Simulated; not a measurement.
# Zn8F15, PBE: a self-consistent calculation at fixed positions

Program: an electronic-structure code (development build), plane waves with its own PAW datasets. The cell is a crystal's, with a point defect. It was generated, and needn't be a real material.

## Input

Lengths are in Å, energies in eV and positions fractional. Keys for the starting density, mixing and convergence are left out.

```yaml
crystal:
  lattice:
    - [4.6668618, 4.6668618, 0.0]
    - [-4.6668618, 4.6668618, 0.0]
    - [0.0, 0.0, 6.16025758]
  atoms:
    - { symbol: Zn, position: [0.0, 0.009658448, 0.012319449], spin: 0.3333 }
    - { symbol: Zn, position: [0.0, 0.009658448, 0.487680551], spin: 0.3333 }
    - { symbol: Zn, position: [0.5, 0.5, 0.0] }
    - { symbol: Zn, position: [0.5, 0.5, 0.5] }
    - { symbol: Zn, position: [0.5, 0.0, 0.25] }
    - { symbol: Zn, position: [0.5, 0.0, 0.75] }
    - { symbol: Zn, position: [0.0, 0.5, 0.25] }
    - { symbol: Zn, position: [0.0, 0.484983122, 0.75], spin: 0.3333 }
    - { symbol: F, position: [0.304, 0.0, 0.0] }
    - { symbol: F, position: [0.304, 0.0, 0.5] }
    - { symbol: F, position: [0.804, 0.5, 0.0] }
    - { symbol: F, position: [0.804, 0.5, 0.5] }
    - { symbol: F, position: [0.696, 0.0, 0.0] }
    - { symbol: F, position: [0.696, 0.0, 0.5] }
    - { symbol: F, position: [0.196, 0.5, 0.0] }
    - { symbol: F, position: [0.196, 0.5, 0.5] }
    - { symbol: F, position: [0.5, 0.696, 0.25] }
    - { symbol: F, position: [0.5, 0.696, 0.75] }
    - { symbol: F, position: [0.0, 0.196, 0.25] }
    - { symbol: F, position: [0.0, 0.196, 0.75] }
    - { symbol: F, position: [0.5, 0.304, 0.25] }
    - { symbol: F, position: [0.5, 0.304, 0.75] }
    - { symbol: F, position: [0.0, 0.804, 0.25] }
kpoints:
  mp_grid: { grid: [3, 3, 3], shift: [0.0, 0.0, 0.0] }
magnetization:
  spin_polarized: true
scf:
  occupations: { method: gaussian, width: 0.0255 }
hamiltonian:
  pseudopotentials: { kind: paw }
  xc: pbe
basis:
  ecutwfc: 420
```

## Result

- Free energy: -38685.0538 eV per cell, -1681.9589 eV per atom (its zero depends on the PAW datasets)
- Energy extrapolated to zero smearing: -38685.0534 eV per cell
- Valence electrons: 201
- k-points at the start of the run: 8
- Spin: collinear

Electrons near each atom are the smooth valence density's integral over a sphere (radii in Å: Zn 1.40, F 0.96). The spheres may overlap, only waves up to 11 Å⁻¹ are summed, and the values aren't ionic charges. The spin moments are the program's own, from other spheres that don't overlap.

| Atom | Electrons | Spin moment, μB |
|---|---|---|
| Zn 1 | 11.66 | -0.01 |
| Zn 2 | 11.66 | -0.01 |
| Zn 3 | 11.71 | 0.00 |
| Zn 4 | 11.71 | 0.00 |
| Zn 5 | 11.72 | 0.00 |
| Zn 6 | 11.70 | 0.00 |
| Zn 7 | 11.71 | 0.00 |
| Zn 8 | 11.66 | -0.01 |
| F 9 | 6.74 | -0.01 |
| F 10 | 6.74 | -0.01 |
| F 11 | 6.74 | -0.01 |
| F 12 | 6.74 | -0.01 |
| F 13 | 6.74 | -0.01 |
| F 14 | 6.74 | -0.01 |
| F 15 | 6.74 | -0.01 |
| F 16 | 6.74 | -0.01 |
| F 17 | 6.74 | 0.00 |
| F 18 | 6.75 | 0.00 |
| F 19 | 6.78 | 0.00 |
| F 20 | 6.75 | -0.01 |
| F 21 | 6.75 | 0.00 |
| F 22 | 6.75 | 0.00 |
| F 23 | 6.74 | -0.01 |

Long-wave Fourier components of the smooth valence density, as its integral over the cell times exp(-iG·r), in electrons:

| h k l | d, Å | Re | Im |
|---|---|---|---|
| 0 1 0 | 6.600 | -2.22 | -8.58 |
| 1 0 0 | 6.600 | -6.73 | 0.00 |
| 0 0 1 | 6.160 | 0.00 | -8.26 |
| 1 1 0 | 4.667 | -2.10 | -8.09 |
| 1 -1 0 | 4.667 | -2.10 | 8.09 |
| 0 1 1 | 4.503 | 6.79 | -3.55 |
| 0 1 -1 | 4.503 | -6.79 | 3.55 |
| 1 0 1 | 4.503 | 0.00 | -7.81 |
| 1 0 -1 | 4.503 | 0.00 | 7.81 |
| 1 1 1 | 3.720 | 6.42 | -3.35 |
| 1 1 -1 | 3.720 | -6.42 | 3.35 |
| 1 -1 1 | 3.720 | -6.42 | -3.35 |
| 1 -1 -1 | 3.720 | 6.42 | 3.35 |
| 0 2 0 | 3.300 | 84.3 | -4.05 |

This state isn't known to be the ground state.
